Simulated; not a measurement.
# HCaGaSn, a composed functional: a self-consistent calculation at fixed positions

Program: an electronic-structure code (development build), plane waves with its own PAW datasets. The cell is a crystal's, with a point defect. It was generated, and needn't be a real material.

## Input

Lengths are in Å, energies in eV and positions fractional. Keys for the starting density, mixing and convergence are left out.

```yaml
crystal:
  lattice:
    - [2.277218, 3.901112, -0.008544]
    - [-2.05659, 3.773732, 0.022467]
    - [-0.035131, 0.009107, 5.006781]
  atoms:
    - { symbol: H, position: [0.678318, 0.6477, 0.959811] }
    - { symbol: Ca, position: [0.328232, 0.353863, 0.452661] }
    - { symbol: Ga, position: [0.615541, 0.730794, 0.613028] }
    - { symbol: Sn, position: [0.997093, 0.015952, 0.012977] }
kpoints:
  mp_grid: { grid: [5, 5, 4], shift: [0.0, 0.5, 0.0] }
magnetization:
  spin_polarized: false
scf:
  occupations: { method: fermi_dirac }
  lower_state_search: "off"
hamiltonian:
  pseudopotentials: { kind: paw }
  xc: { exchange: r2scan, correlation: pbesol }
basis:
  ecutwfc: 500
```

## Result

- Free energy: -11683.0144 eV per cell, -2920.7536 eV per atom (its zero depends on the PAW datasets)
- Energy extrapolated to zero smearing: -11683.0044 eV per cell
- Valence electrons: 38
- k-points at the start of the run: 51
- Spin: not polarised

Electrons near each atom are the smooth valence density's integral over a sphere (radii in Å: H 0.66, Ca 1.40, Ga 1.40, Sn 1.40). The spheres may overlap, only waves up to 11 Å⁻¹ are summed, and the values aren't ionic charges.

| Atom | Electrons |
|---|---|
| H 1 | 0.60 |
| Ca 2 | 8.60 |
| Ga 3 | 12.19 |
| Sn 4 | 12.11 |

Long-wave Fourier components of the smooth valence density, as the integral over the cell of the density times exp(-iG·r), in electrons:

| h k l | d, Å | Re | Im |
|---|---|---|---|
| 0 0 1 | 5.006 | -3.94 | 4.38 |
| 1 0 0 | 3.866 | -1.36 | 1.87 |
| 1 1 0 | 3.833 | 0.81 | -3.91 |
| 0 1 0 | 3.678 | 3.97 | 4.59 |
| 1 0 -1 | 3.076 | 21.3 | 5.40 |
| 1 1 1 | 3.049 | 20.6 | -3.94 |
| 1 0 1 | 3.044 | 10.1 | -3.56 |
| 1 1 -1 | 3.037 | 7.55 | 3.02 |
| 0 1 1 | 2.985 | 4.36 | -3.36 |
| 0 1 -1 | 2.944 | 18.8 | -2.46 |
| 0 0 2 | 2.503 | 12.4 | -6.15 |
| 2 1 0 | 2.258 | 18.1 | 1.12 |
| 1 -1 0 | 2.164 | 15.7 | 6.06 |
| 1 2 0 | 2.146 | 16.4 | -5.21 |

This state isn't known to be the ground state.
